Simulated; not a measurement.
# Rh7Y4, r2SCAN: a self-consistent calculation at fixed positions

Program: an electronic-structure code (development build), plane waves with its own PAW datasets. The cell is a crystal's, with a point defect. It was generated, and needn't be a real material.

## Input

Lengths are in Å, energies in eV and positions fractional. Keys for the starting density, mixing and convergence are left out.

```yaml
crystal:
  lattice:
    - [-3.605899, 7.586856, 3.6204]
    - [3.765477, -0.0259, 3.831777]
    - [3.76838, 3.88907, -0.028803]
  atoms:
    - { symbol: Rh, position: [0.849975, 0.41339, 0.622082] }
    - { symbol: Rh, position: [0.072864, 0.714248, 0.557764] }
    - { symbol: Rh, position: [0.550643, 0.203215, 0.636809] }
    - { symbol: Rh, position: [0.317247, 0.955139, 0.061377] }
    - { symbol: Rh, position: [0.81792, 0.44252, 0.128604] }
    - { symbol: Rh, position: [0.369261, 0.480693, 0.577199] }
    - { symbol: Rh, position: [0.786248, 0.926527, 0.638198] }
    - { symbol: "Y", position: [0.986618, 0.008121, 0.986429] }
    - { symbol: "Y", position: [0.500987, 0.472534, 0.06357] }
    - { symbol: "Y", position: [0.129481, 0.364007, 0.266359] }
    - { symbol: "Y", position: [0.639492, 0.904308, 0.210989] }
kpoints:
  mp_grid: { grid: [2, 4, 4], shift: [0.5, 0.0, 0.0] }
magnetization:
  spin_polarized: false
scf:
  occupations: { method: fermi_dirac }
  lower_state_search: "off"
hamiltonian:
  pseudopotentials: { kind: paw }
  xc: r2scan
basis:
  ecutwfc: 500
```

## Result

- Free energy: -60349.8144 eV per cell, -5486.3468 eV per atom (its zero depends on the PAW datasets)
- Energy extrapolated to zero smearing: -60349.6491 eV per cell
- Valence electrons: 163
- k-points at the start of the run: 16
- Spin: not polarised

Electrons near each atom are the smooth valence density's integral over a sphere (radii in Å: Rh 1.40, Y 1.40). The spheres may overlap, only waves up to 11 Å⁻¹ are summed, and the values aren't ionic charges.

| Atom | Electrons |
|---|---|
| Rh 1 | 16.46 |
| Rh 2 | 16.30 |
| Rh 3 | 16.65 |
| Rh 4 | 16.35 |
| Rh 5 | 16.32 |
| Rh 6 | 16.51 |
| Rh 7 | 16.34 |
| Y 8 | 8.94 |
| Y 9 | 8.98 |
| Y 10 | 8.90 |
| Y 11 | 8.99 |

Long-wave Fourier components of the smooth valence density, as its integral over the cell times exp(-iG·r), in electrons:

| h k l | d, Å | Re | Im |
|---|---|---|---|
| 1 0 0 | 8.524 | 1.76 | 16.0 |
| 1 0 1 | 4.684 | -15.1 | -5.95 |
| 0 1 0 | 4.633 | -10.5 | -6.50 |
| 0 1 1 | 4.552 | 21.2 | 2.50 |
| 0 0 1 | 4.426 | -15.0 | 9.53 |
| 1 -1 0 | 4.422 | -13.7 | -13.2 |
| 1 1 1 | 4.385 | -30.2 | -34.5 |
| 2 0 0 | 4.262 | -3.29 | 20.4 |
| 2 0 1 | 3.845 | -16.1 | 13.7 |
| 1 1 0 | 3.791 | 4.29 | 12.4 |
| 1 -1 -1 | 3.726 | -0.37 | -10.1 |
| 2 -1 0 | 3.467 | -12.5 | -10.4 |
| 2 1 1 | 3.465 | 7.00 | 13.7 |
| 1 0 -1 | 3.449 | 4.35 | -3.66 |

This state isn't known to be the ground state.
